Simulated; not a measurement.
# MnSb2O6, PBE: a self-consistent calculation at fixed positions

Program: an electronic-structure code (development build), plane waves with its own PAW datasets. The cell is strained, with displaced atoms. It was generated, and needn't be a real material.

## Input

Lengths are in Å, energies in eV and positions fractional. Keys for the starting density, mixing and convergence are left out.

```yaml
crystal:
  lattice:
    - [5.219869, 0.011803, 0.026035]
    - [-2.599708, 4.524184, -0.011221]
    - [0.023316, 0.001858, 4.673077]
  atoms:
    - { symbol: Mn, position: [0.974413, 0.959102, 0.011046] }
    - { symbol: Sb, position: [0.331304, 0.675536, 0.477216] }
    - { symbol: Sb, position: [0.670723, 0.317808, 0.482277] }
    - { symbol: O, position: [0.363454, 0.016268, 0.276088] }
    - { symbol: O, position: [0.994243, 0.341649, 0.269936] }
    - { symbol: O, position: [0.640178, 0.675253, 0.255903] }
    - { symbol: O, position: [0.995814, 0.64118, 0.722812] }
    - { symbol: O, position: [0.641144, 0.966606, 0.725696] }
    - { symbol: O, position: [0.357887, 0.382376, 0.71986] }
kpoints:
  mp_grid: { grid: [4, 4, 4], shift: [0.5, 0.0, 0.5] }
magnetization:
  spin_polarized: false
scf:
  occupations: { method: fermi_dirac }
hamiltonian:
  pseudopotentials: { kind: paw }
  xc: pbe
basis:
  ecutwfc: 420
```

## Result

- Free energy: -20265.5830 eV per cell, -2251.7314 eV per atom (its zero depends on the PAW datasets)
- Energy extrapolated to zero smearing: -20265.4492 eV per cell
- Valence electrons: 81
- k-points at the start of the run: 32
- Spin: not polarised

Electrons near each atom are the smooth valence density's integral over a sphere (radii in Å: Mn 1.40, Sb 1.40, O 0.95). The spheres may overlap, only waves up to 11 Å⁻¹ are summed, and the values aren't ionic charges.

| Atom | Electrons |
|---|---|
| Mn 1 | 14.10 |
| Sb 2 | 14.18 |
| Sb 3 | 13.88 |
| O 4 | 5.83 |
| O 5 | 5.78 |
| O 6 | 5.76 |
| O 7 | 5.71 |
| O 8 | 5.72 |
| O 9 | 5.68 |

Long-wave Fourier components of the smooth valence density, as its integral over the cell times exp(-iG·r), in electrons:

| h k l | d, Å | Re | Im |
|---|---|---|---|
| 0 0 1 | 4.673 | -14.6 | -3.76 |
| 1 0 0 | 4.532 | -1.59 | 2.47 |
| 0 1 0 | 4.530 | 0.15 | 4.34 |
| 1 -1 0 | 4.514 | -1.96 | 1.72 |
| 1 0 1 | 3.268 | 19.8 | 2.73 |
| 1 -1 1 | 3.260 | 21.9 | -0.34 |
| 0 1 1 | 3.254 | 17.1 | 1.73 |
| 0 1 -1 | 3.251 | 19.5 | 4.67 |
| 1 0 -1 | 3.239 | 19.5 | 1.64 |
| 1 -1 -1 | 3.233 | 21.7 | -2.27 |
| 1 1 0 | 2.619 | 11.4 | 3.72 |
| 2 -1 0 | 2.610 | 12.2 | -0.72 |
| 1 -2 0 | 2.609 | 14.3 | -5.19 |
| 0 0 2 | 2.337 | 1.65 | 1.02 |

This state isn't known to be the ground state.
